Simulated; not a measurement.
# SnMn2Sb2S6, a composed functional: a self-consistent calculation at fixed positions

Program: an electronic-structure code (development build), plane waves with its own PAW datasets. The cell is a known structure type with other elements put in, then strained and with its atoms displaced. It was generated, and needn't be a real material.

## Input

Lengths are in Å, energies in eV and positions fractional. Keys for the starting density, mixing and convergence are left out.

```yaml
crystal:
  lattice:
    - [6.607993, 0.055707, 0.226736]
    - [-3.255752, 5.709029, -0.2495]
    - [0.243165, -0.16858, 6.623941]
  atoms:
    - { symbol: Sn, position: [0.015171, 0.015885, 0.015136] }
    - { symbol: Mn, position: [0.334459, 0.661189, 0.387418] }
    - { symbol: Mn, position: [0.671317, 0.296649, 0.624314] }
    - { symbol: Sb, position: [0.338534, 0.692379, 0.922239] }
    - { symbol: Sb, position: [0.669804, 0.313952, 0.080113] }
    - { symbol: S, position: [0.185333, 0.31288, 0.772363] }
    - { symbol: S, position: [0.674502, 0.878762, 0.75596] }
    - { symbol: S, position: [0.149215, 0.799835, 0.75013] }
    - { symbol: S, position: [0.783619, 0.646127, 0.232177] }
    - { symbol: S, position: [0.339445, 0.143242, 0.234925] }
    - { symbol: S, position: [0.886324, 0.177573, 0.232826] }
kpoints:
  mp_grid: { grid: [3, 3, 3], shift: [0.5, 0.0, 0.5] }
magnetization:
  spin_polarized: false
scf:
  occupations: { method: fermi_dirac }
  lower_state_search: "off"
hamiltonian:
  pseudopotentials: { kind: paw }
  xc: { exchange: { rpbe: 0.66, b88: 0.34 }, correlation: pbe }
basis:
  ecutwfc: 420
```

## Result

- Free energy: -32260.4011 eV per cell, -2932.7637 eV per atom (its zero depends on the PAW datasets)
- Energy extrapolated to zero smearing: -32259.9334 eV per cell
- Valence electrons: 110
- k-points at the start of the run: 14
- Spin: not polarised

Electrons near each atom are the smooth valence density's integral over a sphere (radii in Å: Sn 1.40, Mn 1.40, Sb 1.40, S 1.32). The spheres may overlap, only waves up to 11 Å⁻¹ are summed, and the values aren't ionic charges.

| Atom | Electrons |
|---|---|
| Sn 1 | 12.72 |
| Mn 2 | 13.70 |
| Mn 3 | 13.70 |
| Sb 4 | 13.62 |
| Sb 5 | 13.71 |
| S 6 | 5.44 |
| S 7 | 5.46 |
| S 8 | 5.56 |
| S 9 | 5.56 |
| S 10 | 5.62 |
| S 11 | 5.69 |

Long-wave Fourier components of the smooth valence density, as its integral over the cell times exp(-iG·r), in electrons:

| h k l | d, Å | Re | Im |
|---|---|---|---|
| 0 0 1 | 6.606 | 17.5 | -0.50 |
| 1 0 0 | 5.765 | -9.53 | -0.79 |
| 0 1 0 | 5.731 | -3.38 | -3.21 |
| 1 -1 0 | 5.668 | -13.9 | 3.13 |
| 1 -1 1 | 4.498 | 7.75 | -6.37 |
| 0 1 -1 | 4.440 | 11.9 | -3.02 |
| 1 0 1 | 4.426 | 10.7 | -1.20 |
| 1 0 -1 | 4.265 | 8.50 | 0.43 |
| 0 1 1 | 4.225 | 9.06 | 0.67 |
| 1 -1 -1 | 4.129 | 10.6 | 2.88 |
| 1 1 0 | 3.334 | 43.0 | -1.01 |
| 0 0 2 | 3.303 | 2.64 | -2.75 |
| 2 -1 0 | 3.297 | 42.8 | -2.84 |
| 1 -2 0 | 3.278 | 40.9 | -1.78 |

This state isn't known to be the ground state.
